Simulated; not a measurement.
# Cu2Sb2Mg2, PBE0: a self-consistent calculation at fixed positions

Program: an electronic-structure code (development build), plane waves with its own PAW datasets. The cell is a known structure type with other elements put in, then strained and with its atoms displaced. It was generated, and needn't be a real material.

## Input

Lengths are in Å, energies in eV and positions fractional. Keys for the starting density, mixing and convergence are left out.

```yaml
crystal:
  lattice:
    - [4.168155, 0.016338, -0.008977]
    - [0.016338, 4.100065, 0.024525]
    - [-0.014137, 0.038623, 6.541379]
  atoms:
    - { symbol: Cu, position: [0.978699, 0.002989, 0.997786], spin: 1.0 }
    - { symbol: Cu, position: [0.506837, 0.50498, 0.014752], spin: -1.0 }
    - { symbol: Sb, position: [0.486723, 0.004898, 0.66045], spin: 0.0 }
    - { symbol: Sb, position: [0.993398, 0.486008, 0.343841], spin: 0.0 }
    - { symbol: Mg, position: [0.519718, 0.987822, 0.24411], spin: 0.0 }
    - { symbol: Mg, position: [0.990493, 0.509668, 0.732502], spin: 0.0 }
kpoints:
  mp_grid: { grid: [3, 3, 2], shift: [0, 0, 0] }
magnetization:
  spin_polarized: true
scf:
  occupations: { method: cold, width: 0.0456 }
hamiltonian:
  pseudopotentials: { kind: paw }
  xc: pbe0
basis:
  ecutwfc: 420
```

## Result

The hybrid ran on the mesh above. Its free energy and density were then corrected to a 4×5×3 mesh, by adding the change that a PBE run showed between the two meshes.

- Free energy: -30072.5926 eV per cell, -5012.0988 eV per atom (its zero depends on the PAW datasets)
- Valence electrons: 88
- k-points at the start of the run: 10
- Spin: collinear
- Total spin moment of the cell: about -0.2 μB

Electrons near each atom are the smooth valence density's integral over a sphere (radii in Å: Cu 1.40, Sb 1.40, Mg 1.40). The spheres may overlap, only waves up to 11 Å⁻¹ are summed, and the values aren't ionic charges. The spin moments are the program's own, from other spheres that don't overlap.

| Atom | Electrons | Spin moment, μB |
|---|---|---|
| Cu 1 | 18.43 | -0.02 |
| Cu 2 | 18.43 | -0.02 |
| Sb 3 | 13.17 | -0.03 |
| Sb 4 | 13.21 | -0.02 |
| Mg 5 | 9.21 | 0.00 |
| Mg 6 | 9.18 | 0.00 |

Long-wave Fourier components of the smooth valence density, as the integral over the cell of the density times exp(-iG·r), in electrons:

| h k l | d, Å | Re | Im |
|---|---|---|---|
| 0 0 1 | 6.541 | 20.6 | -1.26 |
| 1 0 0 | 4.168 | -0.06 | 3.93 |
| 0 1 0 | 4.100 | 0.03 | 0.01 |
| 1 0 -1 | 3.522 | -3.01 | 3.05 |
| 1 0 1 | 3.508 | 0.16 | 2.90 |
| 0 1 1 | 3.493 | 1.10 | 4.20 |
| 0 1 -1 | 3.455 | 1.69 | -2.51 |
| 0 0 2 | 3.271 | 7.73 | -4.35 |
| 1 1 0 | 2.934 | -2.48 | -0.64 |
| 1 -1 0 | 2.911 | -2.29 | 2.01 |
| 1 1 1 | 2.683 | 36.4 | 0.15 |
| 1 1 -1 | 2.672 | 36.9 | 2.60 |
| 1 -1 -1 | 2.671 | 33.4 | 3.59 |
| 1 -1 1 | 2.648 | 39.5 | 1.13 |

This state isn't known to be the ground state. The atoms' spin moments are those before the correction to the finer mesh.
